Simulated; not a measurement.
# Sc2Cu4, PBE: a self-consistent calculation at fixed positions

Program: an electronic-structure code (development build), plane waves with its own PAW datasets. The cell is a known structure type with other elements put in, then strained and with its atoms displaced. It was generated, and needn't be a real material.

## Input

Lengths are in Å, energies in eV and positions fractional. Keys for the starting density, mixing and convergence are left out.

```yaml
crystal:
  lattice:
    - [-0.049688, 4.602067, 0.090179]
    - [4.073665, -2.344662, -0.17366]
    - [0.145171, -0.089406, -4.6677]
  atoms:
    - { symbol: Sc, position: [0.221787, 0.988628, 0.776452] }
    - { symbol: Sc, position: [0.777354, 0.964662, 0.237832] }
    - { symbol: Cu, position: [0.822339, 0.295885, 0.767173] }
    - { symbol: Cu, position: [0.114706, 0.68178, 0.250556] }
    - { symbol: Cu, position: [0.467613, 0.393877, 0.214121] }
    - { symbol: Cu, position: [0.547724, 0.654472, 0.733534] }
kpoints:
  mp_grid: { grid: [5, 5, 4], shift: [0.0, 0.5, 0.0] }
magnetization:
  spin_polarized: false
scf:
  occupations: { method: fermi_dirac }
  lower_state_search: "off"
hamiltonian:
  pseudopotentials: { kind: paw }
  xc: pbe
basis:
  ecutwfc: 420
```

## Result

- Free energy: -30772.7608 eV per cell, -5128.7935 eV per atom (its zero depends on the PAW datasets)
- Energy extrapolated to zero smearing: -30772.7259 eV per cell
- Valence electrons: 98
- k-points at the start of the run: 51
- Spin: not polarised

Electrons near each atom are the smooth valence density's integral over a sphere (radii in Å: Sc 1.40, Cu 1.40). The spheres may overlap, only waves up to 11 Å⁻¹ are summed, and the values aren't ionic charges.

| Atom | Electrons |
|---|---|
| Sc 1 | 9.84 |
| Sc 2 | 9.89 |
| Cu 3 | 18.65 |
| Cu 4 | 18.67 |
| Cu 5 | 18.74 |
| Cu 6 | 18.72 |

Long-wave Fourier components of the smooth valence density, as its integral over the cell times exp(-iG·r), in electrons:

| h k l | d, Å | Re | Im |
|---|---|---|---|
| 0 0 1 | 4.658 | 5.85 | 0.14 |
| 0 1 0 | 4.042 | -17.8 | 4.89 |
| 1 -1 0 | 4.032 | 0.27 | -1.67 |
| 1 0 0 | 3.964 | -9.40 | 5.39 |
| 0 1 1 | 3.152 | 6.97 | 0.38 |
| 1 -1 -1 | 3.150 | 12.3 | 1.48 |
| 1 0 -1 | 3.022 | 16.7 | 4.31 |
| 1 0 1 | 3.016 | -18.3 | -4.75 |
| 0 1 -1 | 2.963 | -7.94 | -9.56 |
| 1 -1 1 | 2.956 | -11.2 | -6.77 |
| 1 -2 0 | 2.345 | 0.03 | -2.03 |
| 0 0 2 | 2.329 | -58.2 | -4.46 |
| 1 1 0 | 2.305 | 25.6 | 1.30 |
| 2 -1 0 | 2.299 | -51.8 | -6.59 |

This state isn't known to be the ground state.
